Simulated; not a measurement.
# Zn2Co2, r2SCAN: a self-consistent calculation at fixed positions

Program: an electronic-structure code (development build), plane waves with its own PAW datasets. The cell is a known structure type with other elements put in, at an estimated volume. It was generated, and needn't be a real material.

## Input

Lengths are in Å, energies in eV and positions fractional. Keys for the starting density, mixing and convergence are left out.

```yaml
crystal:
  lattice:
    - [3.876538, 0.0, 0.0]
    - [0.0, 3.876538, 0.0]
    - [0.0, 0.0, 3.198766]
  atoms:
    - { symbol: Zn, position: [0.0, 0.5, 0.5] }
    - { symbol: Zn, position: [0.5, 0.0, 0.5] }
    - { symbol: Co, position: [0.5, 0.5, 0.0] }
    - { symbol: Co, position: [0.0, 0.0, 0.0] }
kpoints:
  mp_grid: { grid: [5, 5, 6], shift: [0.0, 0.0, 0.5] }
magnetization:
  spin_polarized: false
scf:
  occupations: { method: fermi_dirac }
  lower_state_search: "off"
hamiltonian:
  pseudopotentials: { kind: paw }
  xc: r2scan
basis:
  ecutwfc: 500
```

## Result

- Free energy: -16913.6435 eV per cell, -4228.4109 eV per atom (its zero depends on the PAW datasets)
- Energy extrapolated to zero smearing: -16913.5511 eV per cell
- Valence electrons: 58
- k-points at the start of the run: 18
- Spin: not polarised

Electrons near each atom are the smooth valence density's integral over a sphere (radii in Å: Zn 1.40, Co 1.39). The spheres may overlap, only waves up to 11 Å⁻¹ are summed, and the values aren't ionic charges.

| Atom | Electrons |
|---|---|
| Zn 1 | 11.72 |
| Zn 2 | 11.72 |
| Co 3 | 16.78 |
| Co 4 | 16.78 |

Long-wave Fourier components of the smooth valence density, as the integral over the cell of the density times exp(-iG·r), in electrons:

| h k l | d, Å | Re | Im |
|---|---|---|---|
| 0 0 1 | 3.199 | 8.60 | 0.00 |
| 1 1 0 | 2.741 | 7.97 | 0.00 |
| 1 -1 0 | 2.741 | 7.97 | 0.00 |
| 1 1 1 | 2.081 | 32.9 | 0.00 |
| 1 1 -1 | 2.081 | 32.9 | 0.00 |
| 1 -1 1 | 2.081 | 32.9 | 0.00 |
| 1 -1 -1 | 2.081 | 32.9 | 0.00 |
| 0 2 0 | 1.938 | 31.0 | 0.00 |
| 2 0 0 | 1.938 | 31.0 | 0.00 |
| 0 2 1 | 1.658 | 5.26 | 0.00 |
| 0 2 -1 | 1.658 | 5.26 | 0.00 |
| 2 0 1 | 1.658 | 5.26 | 0.00 |
| 2 0 -1 | 1.658 | 5.26 | 0.00 |
| 0 0 2 | 1.599 | 25.7 | 0.00 |

This state isn't known to be the ground state. Spin polarisation was switched off, and a magnetic state may lie much lower.
